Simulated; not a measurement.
# Bi4Rh2O8, r2SCAN: a self-consistent calculation at fixed positions

Program: an electronic-structure code (development build), plane waves with its own PAW datasets. The cell is a known structure type with other elements put in, then strained and with its atoms displaced. It was generated, and needn't be a real material.

## Input

Lengths are in Å, energies in eV and positions fractional. Keys for the starting density, mixing and convergence are left out.

```yaml
crystal:
  lattice:
    - [0.101407, 0.092094, 5.889551]
    - [4.314398, -4.279883, 2.95157]
    - [4.147963, 4.214854, -2.803587]
  atoms:
    - { symbol: Bi, position: [0.328782, 0.855487, 0.494703] }
    - { symbol: Bi, position: [0.177553, 0.495898, 0.854363] }
    - { symbol: Bi, position: [0.673774, 0.147448, 0.503615] }
    - { symbol: Bi, position: [0.817896, 0.503497, 0.147286] }
    - { symbol: Rh, position: [0.163316, 3.3e-05, 0.000675] }
    - { symbol: Rh, position: [0.669411, 0.995613, 0.989362] }
    - { symbol: O, position: [0.257487, 0.108838, 0.311963] }
    - { symbol: O, position: [0.362248, 0.689806, 0.112259] }
    - { symbol: O, position: [0.054904, 0.881616, 0.693654] }
    - { symbol: O, position: [0.936229, 0.309386, 0.886813] }
    - { symbol: O, position: [0.752864, 0.68976, 0.88622] }
    - { symbol: O, position: [0.863548, 0.886593, 0.308876] }
    - { symbol: O, position: [0.556812, 0.304432, 0.116075] }
    - { symbol: O, position: [0.446982, 0.112011, 0.691017] }
kpoints:
  mp_grid: { grid: [4, 3, 3], shift: [0.0, 0.0, 0.0] }
magnetization:
  spin_polarized: false
scf:
  occupations: { method: fermi_dirac }
  lower_state_search: "off"
hamiltonian:
  pseudopotentials: { kind: paw }
  xc: r2scan
basis:
  ecutwfc: 500
```

## Result

- Free energy: -67014.9441 eV per cell, -4786.7817 eV per atom (its zero depends on the PAW datasets)
- Energy extrapolated to zero smearing: -67014.8634 eV per cell
- Valence electrons: 142
- k-points at the start of the run: 19
- Spin: not polarised

Electrons near each atom are the smooth valence density's integral over a sphere (radii in Å: Bi 1.40, Rh 1.40, O 0.95). The spheres may overlap, only waves up to 11 Å⁻¹ are summed, and the values aren't ionic charges.

| Atom | Electrons |
|---|---|
| Bi 1 | 12.79 |
| Bi 2 | 12.72 |
| Bi 3 | 12.76 |
| Bi 4 | 12.79 |
| Rh 5 | 16.69 |
| Rh 6 | 16.72 |
| O 7 | 5.76 |
| O 8 | 5.72 |
| O 9 | 5.70 |
| O 10 | 5.72 |
| O 11 | 5.74 |
| O 12 | 5.70 |
| O 13 | 5.69 |
| O 14 | 5.77 |

Long-wave Fourier components of the smooth valence density, as its integral over the cell times exp(-iG·r), in electrons:

| h k l | d, Å | Re | Im |
|---|---|---|---|
| 0 1 0 | 6.073 | 29.3 | 0.44 |
| 0 0 1 | 5.976 | 29.0 | 0.74 |
| 1 0 0 | 4.927 | -0.68 | 0.89 |
| 1 1 0 | 4.912 | -0.50 | 0.31 |
| 1 1 -1 | 4.783 | 2.37 | 0.85 |
| 1 0 -1 | 4.753 | 2.45 | 0.26 |
| 0 1 -1 | 4.291 | -10.8 | -0.16 |
| 0 1 1 | 4.229 | -9.41 | 1.06 |
| 1 0 1 | 3.260 | 17.0 | 10.3 |
| 1 -1 0 | 3.241 | -16.9 | -10.2 |
| 1 1 1 | 3.241 | -17.6 | -10.3 |
| 1 2 0 | 3.229 | 17.1 | 9.72 |
| 1 2 -1 | 3.205 | -15.5 | -8.97 |
| 1 -1 -1 | 3.178 | 19.0 | 10.7 |

This state isn't known to be the ground state.
